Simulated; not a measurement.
# Ba4Sb4Zn2, PBE with spin-orbit coupling: a self-consistent calculation at fixed positions

Program: an electronic-structure code (development build), plane waves with its own PAW datasets. The cell matches entry 4315626 of the Crystallography Open Database, at 1.036 times its volume per atom.

## Input

Lengths are in Å, energies in eV and positions fractional. Keys for the starting density, mixing and convergence are left out.

```yaml
crystal:
  lattice:
    - [0.0, 0.0, 7.041578]
    - [7.149634, -3.638255, 3.520789]
    - [7.149634, 3.638255, -3.520789]
  atoms:
    - { symbol: Ba, position: [0.29777, 0.06494, 0.66048] }
    - { symbol: Ba, position: [0.70223, 0.93506, 0.33952] }
    - { symbol: Ba, position: [0.20223, 0.66048, 0.06494] }
    - { symbol: Ba, position: [0.79777, 0.33952, 0.93506] }
    - { symbol: Sb, position: [0.29336, 0.81765, 0.40437] }
    - { symbol: Sb, position: [0.70664, 0.18235, 0.59563] }
    - { symbol: Sb, position: [0.20664, 0.40437, 0.81765] }
    - { symbol: Sb, position: [0.79336, 0.59563, 0.18235] }
    - { symbol: Zn, position: [0.25, 0.5, 0.5] }
    - { symbol: Zn, position: [0.75, 0.5, 0.5] }
kpoints:
  mp_grid: { grid: [4, 3, 3], shift: [0.5, 0.5, 0.5] }
magnetization:
  noncollinear: true
  spin_orbit: true
scf:
  occupations: { method: fermi_dirac, width: 0.0677 }
hamiltonian:
  pseudopotentials: { kind: paw_fr }
  xc: pbe
basis:
  ecutwfc: 420
```

## Result

- Free energy: -56411.9956 eV per cell, -5641.1996 eV per atom (its zero depends on the PAW datasets)
- Energy extrapolated to zero smearing: -56411.9939 eV per cell
- Valence electrons: 124
- k-points at the start of the run: 12
- Spin: spinor wavefunctions, with every site's spin moment under 0.01 μB

Electrons near each atom are the smooth valence density's integral over a sphere (radii in Å: Ba 1.40, Sb 1.40, Zn 1.40). The spheres may overlap, only waves up to 11 Å⁻¹ are summed, and the values aren't ionic charges.

| Atom | Electrons |
|---|---|
| Ba 1 | 7.34 |
| Ba 2 | 7.34 |
| Ba 3 | 7.34 |
| Ba 4 | 7.34 |
| Sb 5 | 13.16 |
| Sb 6 | 13.16 |
| Sb 7 | 13.16 |
| Sb 8 | 13.16 |
| Zn 9 | 11.17 |
| Zn 10 | 11.17 |

Long-wave Fourier components of the smooth valence density, as its integral over the cell times exp(-iG·r), in electrons:

| h k l | d, Å | Re | Im |
|---|---|---|---|
| 0 1 1 | 7.150 | 26.9 | 0.00 |
| 0 1 0 | 6.485 | -27.0 | 0.00 |
| 0 0 1 | 6.485 | -27.0 | 0.00 |
| 1 -1 -1 | 4.130 | 22.2 | 0.00 |
| 1 2 0 | 4.130 | 22.2 | 0.00 |
| 1 0 -2 | 4.130 | -22.2 | 0.00 |
| 1 1 1 | 4.130 | -22.2 | 0.00 |
| 0 2 1 | 3.987 | -18.2 | 0.00 |
| 0 1 2 | 3.987 | -18.2 | 0.00 |
| 0 1 -1 | 3.638 | -32.1 | 0.00 |
| 0 2 2 | 3.575 | -37.1 | 0.00 |
| 2 1 -1 | 3.521 | 39.9 | 0.00 |
| 0 2 0 | 3.243 | 13.7 | 0.00 |
| 0 0 2 | 3.243 | 13.7 | 0.00 |

This state isn't known to be the ground state.
